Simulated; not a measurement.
# HSnSrGa, PBE: a self-consistent calculation at fixed positions

Program: an electronic-structure code (development build), plane waves with its own PAW datasets. The cell is a known structure type with other elements put in, at an estimated volume. It was generated, and needn't be a real material.

## Input

Lengths are in Å, energies in eV and positions fractional. Keys for the starting density, mixing and convergence are left out.

```yaml
crystal:
  lattice:
    - [2.237379, 3.875254, 0.0]
    - [-2.237379, 3.875254, 0.0]
    - [0.0, 0.0, 5.285968]
  atoms:
    - { symbol: H, position: [0.6667, 0.6666, 0.9067] }
    - { symbol: Sn, position: [0.3333, 0.3334, 0.4352] }
    - { symbol: Sr, position: [0.0, 0.0, 0.0] }
    - { symbol: Ga, position: [0.6667, 0.6666, 0.5567] }
kpoints:
  mp_grid: { grid: [5, 5, 4], shift: [0.0, 0.0, 0.5] }
magnetization:
  spin_polarized: false
scf:
  occupations: { method: fermi_dirac, width: 0.1448 }
  lower_state_search: "off"
hamiltonian:
  pseudopotentials: { kind: paw }
  xc: pbe
basis:
  ecutwfc: 420
```

## Result

- Free energy: -13369.0269 eV per cell, -3342.2567 eV per atom (its zero depends on the PAW datasets)
- Energy extrapolated to zero smearing: -13369.0177 eV per cell
- Valence electrons: 38
- k-points at the start of the run: 30
- Spin: not polarised

Electrons near each atom are the smooth valence density's integral over a sphere (radii in Å: H 0.66, Sn 1.40, Sr 1.40, Ga 1.40). The spheres may overlap, only waves up to 11 Å⁻¹ are summed, and the values aren't ionic charges.

| Atom | Electrons |
|---|---|
| H 1 | 0.64 |
| Sn 2 | 12.40 |
| Sr 3 | 7.97 |
| Ga 4 | 12.08 |

Long-wave Fourier components of the smooth valence density, as its integral over the cell times exp(-iG·r), in electrons:

| h k l | d, Å | Re | Im |
|---|---|---|---|
| 0 0 1 | 5.286 | -13.1 | -0.12 |
| 0 1 0 | 3.875 | -4.63 | 0.99 |
| 1 0 0 | 3.875 | -4.62 | 0.99 |
| 1 1 0 | 3.875 | -4.62 | -0.99 |
| 0 1 1 | 3.125 | 6.65 | -0.41 |
| 0 1 -1 | 3.125 | 18.8 | -0.16 |
| 1 0 1 | 3.125 | 6.64 | -0.40 |
| 1 0 -1 | 3.125 | 18.8 | -0.16 |
| 1 1 1 | 3.125 | 18.8 | 0.16 |
| 1 1 -1 | 3.125 | 6.64 | 0.40 |
| 0 0 2 | 2.643 | 15.5 | 0.30 |
| 1 2 0 | 2.237 | 17.0 | 0.00 |
| 1 -1 0 | 2.237 | 17.0 | 0.00 |
| 2 1 0 | 2.237 | 17.0 | 0.00 |

This state isn't known to be the ground state.
